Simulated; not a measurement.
# Ba2Y2Ag2Se6, PBE: a self-consistent calculation at fixed positions

Program: an electronic-structure code (development build), plane waves with its own PAW datasets. The cell is a known structure type with other elements put in, then strained and with its atoms displaced. It was generated, and needn't be a real material.

## Input

Lengths are in Å, energies in eV and positions fractional. Keys for the starting density, mixing and convergence are left out.

```yaml
crystal:
  lattice:
    - [4.393279, -0.023736, -0.008705]
    - [2.236019, -7.296544, 0.024555]
    - [0.02204, 0.044116, -11.131469]
  atoms:
    - { symbol: Ba, position: [0.796593, 0.465134, 0.757618] }
    - { symbol: Ba, position: [0.240964, 0.542242, 0.243938] }
    - { symbol: "Y", position: [0.006799, 0.989652, 0.998941] }
    - { symbol: "Y", position: [0.024718, 0.983153, 0.498332] }
    - { symbol: Ag, position: [0.48269, 0.046263, 0.752575] }
    - { symbol: Ag, position: [0.535644, 0.93295, 0.25663] }
    - { symbol: Se, position: [0.338065, 0.281745, 0.94964] }
    - { symbol: Se, position: [0.671277, 0.716895, 0.449024] }
    - { symbol: Se, position: [0.677721, 0.707547, 0.04278] }
    - { symbol: Se, position: [0.36197, 0.259775, 0.541269] }
    - { symbol: Se, position: [0.087167, 0.829552, 0.728119] }
    - { symbol: Se, position: [0.92714, 0.148808, 0.24248] }
kpoints:
  mp_grid: { grid: [4, 3, 2], shift: [0.0, 0.5, 0.0] }
magnetization:
  spin_polarized: false
scf:
  occupations: { method: fermi_dirac }
  lower_state_search: "off"
hamiltonian:
  pseudopotentials: { kind: paw }
  xc: pbe
basis:
  ecutwfc: 420
```

## Result

- Free energy: -67609.9245 eV per cell, -5634.1604 eV per atom (its zero depends on the PAW datasets)
- Energy extrapolated to zero smearing: -67609.9242 eV per cell
- Valence electrons: 176
- k-points at the start of the run: 14
- Spin: not polarised

Electrons near each atom are the smooth valence density's integral over a sphere (radii in Å: Ba 1.40, Y 1.40, Ag 1.40, Se 1.40). The spheres may overlap, only waves up to 11 Å⁻¹ are summed, and the values aren't ionic charges.

| Atom | Electrons |
|---|---|
| Ba 1 | 7.30 |
| Ba 2 | 7.30 |
| Y 3 | 8.64 |
| Y 4 | 8.71 |
| Ag 5 | 18.00 |
| Ag 6 | 18.04 |
| Se 7 | 14.98 |
| Se 8 | 15.02 |
| Se 9 | 14.99 |
| Se 10 | 14.96 |
| Se 11 | 15.06 |
| Se 12 | 15.02 |

Long-wave Fourier components of the smooth valence density, as its integral over the cell times exp(-iG·r), in electrons:

| h k l | d, Å | Re | Im |
|---|---|---|---|
| 0 0 1 | 11.131 | -1.15 | -0.35 |
| 0 1 0 | 7.284 | 41.1 | 4.62 |
| 0 1 -1 | 6.117 | -11.7 | -2.29 |
| 0 1 1 | 6.073 | 3.18 | -2.73 |
| 0 0 2 | 5.566 | -10.6 | -0.29 |
| 0 1 -2 | 4.439 | -27.3 | -0.39 |
| 0 1 2 | 4.405 | -23.6 | -3.81 |
| 1 1 0 | 4.219 | -31.1 | 0.91 |
| 1 0 0 | 4.194 | -18.6 | 1.25 |
| 1 1 1 | 3.947 | -18.1 | -2.65 |
| 1 1 -1 | 3.943 | 16.9 | 0.42 |
| 1 0 1 | 3.932 | 21.1 | 0.73 |
| 1 0 -1 | 3.916 | -18.1 | 1.92 |
| 0 0 3 | 3.710 | 2.86 | 0.40 |

This state isn't known to be the ground state.
